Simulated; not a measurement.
# Ni5La, PBE: a self-consistent calculation at fixed positions

Program: an electronic-structure code (development build), plane waves with its own PAW datasets. The cell is a known structure type with other elements put in, then strained and with its atoms displaced. It was generated, and needn't be a real material.

## Input

Lengths are in Å, energies in eV and positions fractional. Keys for the starting density, mixing and convergence are left out.

```yaml
crystal:
  lattice:
    - [2.506306, 4.491665, -0.009563]
    - [-2.395688, 4.427799, 0.115607]
    - [-0.097265, 0.047575, 4.157544]
  atoms:
    - { symbol: Ni, position: [0.288645, 0.33086, 0.996827] }
    - { symbol: Ni, position: [0.671007, 0.662176, 0.027885] }
    - { symbol: La, position: [0.001145, 0.995357, 0.990016] }
    - { symbol: Ni, position: [0.530166, 0.46536, 0.507537] }
    - { symbol: Ni, position: [0.492698, 0.012083, 0.501055] }
    - { symbol: Ni, position: [0.999898, 0.472815, 0.515216] }
kpoints:
  mp_grid: { grid: [4, 4, 4], shift: [0.5, 0.0, 0.5] }
magnetization:
  spin_polarized: false
scf:
  occupations: { method: fermi_dirac }
  lower_state_search: "off"
hamiltonian:
  pseudopotentials: { kind: paw }
  xc: pbe
basis:
  ecutwfc: 420
```

## Result

- Free energy: -35450.0171 eV per cell, -5908.3362 eV per atom (its zero depends on the PAW datasets)
- Energy extrapolated to zero smearing: -35449.8738 eV per cell
- Valence electrons: 101
- k-points at the start of the run: 32
- Spin: not polarised

Electrons near each atom are the smooth valence density's integral over a sphere (radii in Å: Ni 1.38, La 1.40). The spheres may overlap, only waves up to 11 Å⁻¹ are summed, and the values aren't ionic charges.

| Atom | Electrons |
|---|---|
| Ni 1 | 17.75 |
| Ni 2 | 17.70 |
| La 3 | 8.29 |
| Ni 4 | 17.65 |
| Ni 5 | 17.74 |
| Ni 6 | 17.79 |

Long-wave Fourier components of the smooth valence density, as its integral over the cell times exp(-iG·r), in electrons:

| h k l | d, Å | Re | Im |
|---|---|---|---|
| 1 1 0 | 4.458 | -28.2 | -4.53 |
| 1 0 0 | 4.340 | -20.0 | 0.77 |
| 0 1 0 | 4.245 | -24.3 | -7.34 |
| 0 0 1 | 4.153 | -9.26 | 0.32 |
| 1 1 1 | 3.076 | -1.24 | -0.20 |
| 0 1 1 | 3.053 | 6.18 | 5.52 |
| 1 0 -1 | 3.050 | 5.65 | -5.36 |
| 1 1 -1 | 3.002 | 2.77 | -1.24 |
| 1 0 1 | 2.954 | 9.86 | -1.50 |
| 0 1 -1 | 2.891 | 0.57 | 6.27 |
| 2 1 0 | 2.571 | 13.7 | 6.63 |
| 1 2 0 | 2.511 | 14.1 | 6.74 |
| 1 -1 0 | 2.448 | 13.5 | -1.82 |
| 2 2 0 | 2.229 | 30.5 | 2.36 |

This state isn't known to be the ground state.
